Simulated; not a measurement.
# Tl2Cl2, PBE with spin-orbit coupling: a self-consistent calculation at fixed positions

Program: an electronic-structure code (development build), plane waves with its own PAW datasets. The cell is strained, with displaced atoms. It was generated, and needn't be a real material.

## Input

Lengths are in Å, energies in eV and positions fractional. Keys for the starting density, mixing and convergence are left out.

```yaml
crystal:
  lattice:
    - [7.832202, -0.007623, -0.00522]
    - [-0.003812, 3.931892, 0.009841]
    - [-0.00261, 0.009841, 3.91728]
  atoms:
    - { symbol: Tl, position: [0.999614, 0.986331, 0.050413] }
    - { symbol: Tl, position: [0.517202, 0.119298, 0.986134] }
    - { symbol: Cl, position: [0.251834, 0.490529, 0.4629] }
    - { symbol: Cl, position: [0.779011, 0.554917, 0.524436] }
kpoints:
  mp_grid: { grid: [3, 5, 5], shift: [0.0, 0.0, 0.5] }
magnetization:
  noncollinear: true
  spin_orbit: true
scf:
  occupations: { method: gaussian, width: 0.0206 }
hamiltonian:
  pseudopotentials: { kind: paw_fr }
  xc: pbe
basis:
  ecutwfc: 420
```

## Result

- Free energy: -25122.4872 eV per cell, -6280.6218 eV per atom (its zero depends on the PAW datasets)
- Energy extrapolated to zero smearing: -25122.4872 eV per cell
- Valence electrons: 40
- k-points at the start of the run: 38
- Spin: spinor wavefunctions, with every site's spin moment under 0.01 μB

Electrons near each atom are the smooth valence density's integral over a sphere (radii in Å: Tl 1.40, Cl 1.28). The spheres may overlap, only waves up to 11 Å⁻¹ are summed, and the values aren't ionic charges.

| Atom | Electrons |
|---|---|
| Tl 1 | 11.12 |
| Tl 2 | 11.10 |
| Cl 3 | 6.15 |
| Cl 4 | 6.16 |

Long-wave Fourier components of the smooth valence density, as its integral over the cell times exp(-iG·r), in electrons:

| h k l | d, Å | Re | Im |
|---|---|---|---|
| 1 0 0 | 7.832 | 1.18 | 1.15 |
| 0 1 0 | 3.932 | 5.78 | -3.85 |
| 0 0 1 | 3.917 | 7.53 | -2.31 |
| 2 0 0 | 3.916 | 7.91 | -0.02 |
| 1 -1 0 | 3.517 | 2.58 | -5.35 |
| 1 1 0 | 3.511 | 0.36 | 7.30 |
| 1 0 -1 | 3.505 | 0.71 | 3.91 |
| 1 0 1 | 3.502 | -2.72 | -2.13 |
| 0 1 1 | 2.782 | 17.0 | -5.95 |
| 2 -1 0 | 2.777 | 18.0 | 2.38 |
| 2 1 0 | 2.772 | 15.4 | -6.57 |
| 2 0 -1 | 2.771 | 18.1 | -1.35 |
| 0 1 -1 | 2.768 | 16.2 | -3.36 |
| 2 0 1 | 2.768 | 18.0 | -3.64 |

This state isn't known to be the ground state.
